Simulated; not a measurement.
# Rb2PbCl6, r2SCAN: a self-consistent calculation at fixed positions

Program: an electronic-structure code (development build), plane waves with its own PAW datasets. The cell is a known structure type with other elements put in, at an estimated volume, with no exact symmetry. It was generated, and needn't be a real material.

## Input

Lengths are in Å, energies in eV and positions fractional. Keys for the starting density, mixing and convergence are left out.

```yaml
crystal:
  lattice:
    - [0.07148542, 5.10223058, 5.11880249]
    - [5.11968798, 0.10479452, 5.08549338]
    - [5.12755423, 5.07678772, 0.09692827]
  atoms:
    - { symbol: Rb, position: [0.251669, 0.244265, 0.256355] }
    - { symbol: Rb, position: [0.749872, 0.747969, 0.752501] }
    - { symbol: Pb, position: [0.003986, 0.011783, 0.99376] }
    - { symbol: Cl, position: [0.751942, 0.238285, 0.241067] }
    - { symbol: Cl, position: [0.244221, 0.75412, 0.246274] }
    - { symbol: Cl, position: [0.227995, 0.759465, 0.766538] }
    - { symbol: Cl, position: [0.754968, 0.237742, 0.770839] }
    - { symbol: Cl, position: [0.234789, 0.236238, 0.766459] }
    - { symbol: Cl, position: [0.757539, 0.76348, 0.234651] }
kpoints:
  mp_grid: { grid: [3, 3, 3], shift: [0.5, 0.5, 0.0] }
magnetization:
  spin_polarized: false
scf:
  occupations: { method: fermi_dirac }
  lower_state_search: "off"
hamiltonian:
  pseudopotentials: { kind: paw }
  xc: r2scan
basis:
  ecutwfc: 500
```

## Result

- Free energy: -24991.3453 eV per cell, -2776.8161 eV per atom (its zero depends on the PAW datasets)
- Energy extrapolated to zero smearing: -24991.3453 eV per cell
- Valence electrons: 74
- k-points at the start of the run: 14
- Spin: not polarised

Electrons near each atom are the smooth valence density's integral over a sphere (radii in Å: Rb 1.40, Pb 1.40, Cl 1.28). The spheres may overlap, only waves up to 11 Å⁻¹ are summed, and the values aren't ionic charges.

| Atom | Electrons |
|---|---|
| Rb 1 | 7.44 |
| Rb 2 | 7.44 |
| Pb 3 | 12.25 |
| Cl 4 | 6.27 |
| Cl 5 | 6.24 |
| Cl 6 | 6.26 |
| Cl 7 | 6.28 |
| Cl 8 | 6.31 |
| Cl 9 | 6.24 |

Long-wave Fourier components of the smooth valence density, as the integral over the cell of the density times exp(-iG·r), in electrons:

| h k l | d, Å | Re | Im |
|---|---|---|---|
| 1 1 1 | 5.947 | 13.7 | -0.57 |
| 1 0 0 | 5.837 | 13.4 | -0.15 |
| 0 0 1 | 5.797 | 14.1 | 0.30 |
| 0 1 0 | 5.785 | 13.8 | -0.71 |
| 0 1 1 | 5.087 | 8.87 | -0.49 |
| 1 1 0 | 5.052 | 8.83 | -0.50 |
| 1 0 1 | 5.035 | 8.79 | 1.81 |
| 2 1 1 | 3.613 | 10.1 | -0.13 |
| 1 2 1 | 3.607 | 10.1 | -1.67 |
| 1 1 2 | 3.607 | 10.2 | 0.10 |
| 1 0 -1 | 3.563 | 10.2 | -0.83 |
| 1 -1 0 | 3.551 | 10.0 | 0.05 |
| 0 1 -1 | 3.522 | 10.0 | -0.90 |
| 1 2 2 | 3.094 | 6.88 | -0.81 |

This state isn't known to be the ground state.
